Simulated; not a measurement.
# SrFeO3, a composed functional: a self-consistent calculation at fixed positions

Program: an electronic-structure code (development build), plane waves with its own PAW datasets. The cell is a known structure type with other elements put in, at an estimated volume. It was generated, and needn't be a real material.

## Input

Lengths are in Å, energies in eV and positions fractional. Keys for the starting density, mixing and convergence are left out.

```yaml
crystal:
  lattice:
    - [4.025571, 0.0, 0.0]
    - [0.0, 4.025571, 0.0]
    - [0.0, 0.0, 4.025571]
  atoms:
    - { symbol: Sr, position: [0.0, 0.0, 0.0] }
    - { symbol: Fe, position: [0.5, 0.5, 0.5], spin: 4.0 }
    - { symbol: O, position: [0.0, 0.0, 0.5] }
    - { symbol: O, position: [0.5, 0.0, 0.0] }
    - { symbol: O, position: [0.0, 0.5, 0.0] }
kpoints:
  mp_grid: { grid: [5, 5, 5], shift: [0, 0, 0] }
magnetization:
  spin_polarized: true
scf:
  occupations: { method: fermi_dirac }
hamiltonian:
  pseudopotentials: { kind: paw }
  xc: { preset: r2scan0, exx: 0.347 }
basis:
  ecutwfc: 500
```

## Result

- Free energy: -9733.2587 eV per cell, -1946.6517 eV per atom (its zero depends on the PAW datasets)
- Energy extrapolated to zero smearing: -9733.2571 eV per cell
- Valence electrons: 44
- k-points at the start of the run: 10
- Spin: collinear
- Total spin moment of the cell: about 6.0 μB

Electrons near each atom are the smooth valence density's integral over a sphere (radii in Å: Sr 1.40, Fe 1.40, O 0.95). The spheres may overlap, only waves up to 11 Å⁻¹ are summed, and the values aren't ionic charges. The spin moments are the program's own, from other spheres that don't overlap.

| Atom | Electrons | Spin moment, μB |
|---|---|---|
| Sr 1 | 9.42 | 0.28 |
| Fe 2 | 14.24 | 3.84 |
| O 3 | 5.66 | 0.64 |
| O 4 | 5.67 | 0.58 |
| O 5 | 5.67 | 0.60 |

Long-wave Fourier components of the smooth valence density, as its integral over the cell times exp(-iG·r), in electrons:

| h k l | d, Å | Re | Im |
|---|---|---|---|
| 0 0 1 | 4.026 | -1.18 | 0.00 |
| 0 1 0 | 4.026 | -1.12 | 0.00 |
| 1 0 0 | 4.026 | -1.13 | 0.00 |
| 0 1 1 | 2.846 | 10.9 | 0.00 |
| 0 1 -1 | 2.846 | 10.9 | 0.00 |
| 1 0 1 | 2.846 | 10.9 | 0.00 |
| 1 0 -1 | 2.846 | 10.9 | 0.00 |
| 1 1 0 | 2.846 | 10.8 | 0.00 |
| 1 -1 0 | 2.846 | 10.8 | 0.00 |
| 1 1 1 | 2.324 | -17.3 | 0.00 |
| 1 1 -1 | 2.324 | -17.3 | 0.00 |
| 1 -1 1 | 2.324 | -17.3 | 0.00 |
| 1 -1 -1 | 2.324 | -17.3 | 0.00 |
| 0 0 2 | 2.013 | 20.3 | 0.00 |

This state isn't known to be the ground state. A hybrid can settle in a wrong state on a partly filled d or f shell, so these values are doubtful.
